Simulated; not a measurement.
# Sr2O6NH3, r2SCAN: a self-consistent calculation at fixed positions

Program: an electronic-structure code (development build), plane waves with its own PAW datasets. The cell is a known structure type with other elements put in, then strained and with its atoms displaced. It was generated, and needn't be a real material.

## Input

Lengths are in Å, energies in eV and positions fractional. Keys for the starting density, mixing and convergence are left out.

```yaml
crystal:
  lattice:
    - [3.445155, 5.881459, 0.003218]
    - [-3.450661, 5.884638, -0.008944]
    - [0.006696, -0.00182, 3.762064]
  atoms:
    - { symbol: Sr, position: [0.343791, 0.338193, 0.994398] }
    - { symbol: Sr, position: [0.664104, 0.661663, 0.003314] }
    - { symbol: O, position: [0.173174, 0.001833, 0.998058] }
    - { symbol: O, position: [0.006007, 0.812031, 0.995165] }
    - { symbol: O, position: [0.818635, 0.171361, 0.989871] }
    - { symbol: "N", position: [0.997471, 0.998372, 0.991573] }
    - { symbol: O, position: [0.437431, 0.549133, 0.496115] }
    - { symbol: O, position: [0.534874, 0.006489, 0.528028] }
    - { symbol: O, position: [0.993934, 0.4535, 0.507777] }
    - { symbol: H, position: [0.309576, 0.68739, 0.504106] }
    - { symbol: H, position: [0.700677, 0.999341, 0.508126] }
    - { symbol: H, position: [0.995836, 0.319076, 0.492459] }
kpoints:
  mp_grid: { grid: [3, 3, 5], shift: [0.0, 0.5, 0.0] }
magnetization:
  spin_polarized: false
scf:
  occupations: { method: fermi_dirac, width: 0.1037 }
  lower_state_search: "off"
hamiltonian:
  pseudopotentials: { kind: paw }
  xc: r2scan
basis:
  ecutwfc: 500
```

## Result

- Free energy: -10957.9599 eV per cell, -913.1633 eV per atom (its zero depends on the PAW datasets)
- Energy extrapolated to zero smearing: -10957.9599 eV per cell
- Valence electrons: 64
- k-points at the start of the run: 23
- Spin: not polarised

Electrons near each atom are the smooth valence density's integral over a sphere (radii in Å: Sr 1.40, O 0.95, N 1.02, H 0.66). The spheres may overlap, only waves up to 11 Å⁻¹ are summed, and the values aren't ionic charges.

| Atom | Electrons |
|---|---|
| Sr 1 | 7.96 |
| Sr 2 | 7.94 |
| O 3 | 6.10 |
| O 4 | 6.03 |
| O 5 | 6.10 |
| N 6 | 7.09 |
| O 7 | 5.89 |
| O 8 | 5.69 |
| O 9 | 5.88 |
| H 10 | 1.20 |
| H 11 | 0.77 |
| H 12 | 1.22 |

Long-wave Fourier components of the smooth valence density, as its integral over the cell times exp(-iG·r), in electrons:

| h k l | d, Å | Re | Im |
|---|---|---|---|
| 0 1 0 | 5.952 | 1.25 | 0.10 |
| 1 0 0 | 5.947 | 1.50 | -0.53 |
| 1 1 0 | 5.883 | 2.75 | 0.90 |
| 0 0 1 | 3.762 | 12.7 | 1.85 |
| 1 -1 0 | 3.448 | 8.17 | 1.71 |
| 1 2 0 | 3.410 | 8.75 | 2.02 |
| 2 1 0 | 3.408 | 9.23 | -3.36 |
| 0 1 -1 | 3.185 | 10.3 | -0.84 |
| 1 0 1 | 3.183 | 10.2 | 0.60 |
| 1 0 -1 | 3.176 | 10.7 | 0.80 |
| 0 1 1 | 3.175 | 11.3 | 1.42 |
| 1 1 -1 | 3.171 | 12.0 | 1.10 |
| 1 1 1 | 3.168 | 10.9 | -0.13 |
| 0 2 0 | 2.976 | 9.40 | -1.10 |

This state isn't known to be the ground state.
